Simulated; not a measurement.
# GeCu2Se4Cd, r2SCAN: a self-consistent calculation at fixed positions

Program: an electronic-structure code (development build), plane waves with its own PAW datasets. The cell is strained, with displaced atoms. It was generated, and needn't be a real material.

## Input

Lengths are in Å, energies in eV and positions fractional. Keys for the starting density, mixing and convergence are left out.

```yaml
crystal:
  lattice:
    - [-0.041696, 5.921915, -0.049904]
    - [5.991854, -0.041696, -0.034199]
    - [3.00796, 2.988089, -5.723372]
  atoms:
    - { symbol: Ge, position: [0.580211, 0.531082, 0.990023] }
    - { symbol: Cu, position: [0.217269, 0.648186, 0.583321], spin: 1.0 }
    - { symbol: Cu, position: [0.777713, 0.239305, 0.481181], spin: 1.0 }
    - { symbol: Se, position: [0.401549, 0.390322, 0.765967] }
    - { symbol: Se, position: [0.59471, 0.141374, 0.256191] }
    - { symbol: Se, position: [0.860385, 0.909876, 0.711] }
    - { symbol: Se, position: [0.154922, 0.628313, 0.231875] }
    - { symbol: Cd, position: [0.974203, 0.964145, 0.020734] }
kpoints:
  mp_grid: { grid: [4, 4, 3], shift: [0.0, 0.5, 0.5] }
magnetization:
  spin_polarized: true
scf:
  occupations: { method: fermi_dirac }
hamiltonian:
  pseudopotentials: { kind: paw }
  xc: r2scan
basis:
  ecutwfc: 500
```

## Result

- Free energy: -47747.6765 eV per cell, -5968.4596 eV per atom (its zero depends on the PAW datasets)
- Energy extrapolated to zero smearing: -47747.6736 eV per cell
- Valence electrons: 136
- k-points at the start of the run: 24
- Spin: collinear, with every site's spin moment under 0.01 μB

Electrons near each atom are the smooth valence density's integral over a sphere (radii in Å: Ge 1.40, Cu 1.40, Se 1.40, Cd 1.40). The spheres may overlap, only waves up to 11 Å⁻¹ are summed, and the values aren't ionic charges.

| Atom | Electrons |
|---|---|
| Ge 1 | 12.98 |
| Cu 2 | 18.39 |
| Cu 3 | 18.52 |
| Se 4 | 15.10 |
| Se 5 | 15.06 |
| Se 6 | 15.27 |
| Se 7 | 15.05 |
| Cd 8 | 18.68 |

Long-wave Fourier components of the smooth valence density, as its integral over the cell times exp(-iG·r), in electrons:

| h k l | d, Å | Re | Im |
|---|---|---|---|
| 0 0 1 | 5.680 | -3.79 | 4.76 |
| 0 1 1 | 5.325 | -0.52 | 3.37 |
| 1 0 1 | 5.287 | 2.85 | 0.78 |
| 0 1 0 | 5.274 | -4.01 | 0.61 |
| 1 0 0 | 5.214 | 6.79 | 7.44 |
| 1 -1 0 | 4.241 | -4.21 | 7.91 |
| 1 1 1 | 4.182 | -6.77 | -5.42 |
| 1 -1 1 | 3.405 | 41.6 | 25.0 |
| 1 1 2 | 3.401 | 52.3 | -49.7 |
| 1 -1 -1 | 3.392 | 55.2 | -52.5 |
| 1 1 0 | 3.336 | 52.1 | 54.4 |
| 0 1 2 | 3.218 | 22.0 | -1.78 |
| 1 0 2 | 3.215 | 1.26 | 1.45 |
| 0 1 -1 | 3.184 | 13.3 | 14.2 |

This state isn't known to be the ground state.
